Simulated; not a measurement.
# S2Mg2, a composed functional: a self-consistent calculation at fixed positions

Program: an electronic-structure code (development build), plane waves with its own PAW datasets. The cell is a crystal's, with a point defect. It was generated, and needn't be a real material.

## Input

Lengths are in Å, energies in eV and positions fractional. Keys for the starting density, mixing and convergence are left out.

```yaml
crystal:
  lattice:
    - [-2.652106, -0.015726, 2.686551]
    - [2.65351, -0.008784, 2.687954]
    - [0.006942, 5.305401, -0.024511]
  atoms:
    - { symbol: S, position: [0.019668, 0.021211, 0.416021] }
    - { symbol: Mg, position: [0.423328, 0.519386, 0.013298] }
    - { symbol: Mg, position: [0.008407, 0.005807, 0.992276] }
    - { symbol: S, position: [0.537621, 0.421381, 0.482098] }
kpoints:
  mp_grid: { grid: [5, 5, 4], shift: [0.0, 0.5, 0.5] }
magnetization:
  spin_polarized: false
scf:
  occupations: { method: fermi_dirac }
  lower_state_search: "off"
hamiltonian:
  pseudopotentials: { kind: paw }
  xc: { exchange: pbe, correlation: pbe }
basis:
  ecutwfc: 420
```

## Result

- Free energy: -5649.8189 eV per cell, -1412.4547 eV per atom (its zero depends on the PAW datasets)
- Energy extrapolated to zero smearing: -5649.7750 eV per cell
- Valence electrons: 32
- k-points at the start of the run: 50
- Spin: not polarised

Electrons near each atom are the smooth valence density's integral over a sphere (radii in Å: S 1.32, Mg 1.40). The spheres may overlap, only waves up to 11 Å⁻¹ are summed, and the values aren't ionic charges.

| Atom | Electrons |
|---|---|
| S 1 | 5.25 |
| Mg 2 | 9.10 |
| Mg 3 | 9.27 |
| S 4 | 5.17 |

Long-wave Fourier components of the smooth valence density, as its integral over the cell times exp(-iG·r), in electrons:

| h k l | d, Å | Re | Im |
|---|---|---|---|
| 0 0 1 | 5.305 | 8.75 | -3.14 |
| 0 1 0 | 3.777 | 0.44 | -1.42 |
| 1 0 0 | 3.775 | 0.96 | -3.65 |
| 1 0 -1 | 3.088 | 1.48 | -3.85 |
| 0 1 -1 | 3.083 | 0.38 | 2.32 |
| 0 1 1 | 3.070 | -0.13 | 1.99 |
| 1 0 1 | 3.064 | 0.78 | -4.25 |
| 1 1 0 | 2.687 | 17.0 | 1.75 |
| 1 -1 0 | 2.653 | 15.7 | 2.28 |
| 0 0 2 | 2.653 | 16.1 | 1.64 |
| 1 1 -1 | 2.406 | 9.35 | 2.83 |
| 1 1 1 | 2.388 | 9.46 | 0.38 |
| 1 -1 -1 | 2.375 | 8.75 | 5.62 |
| 1 -1 1 | 2.370 | 9.21 | 3.32 |

This state isn't known to be the ground state.
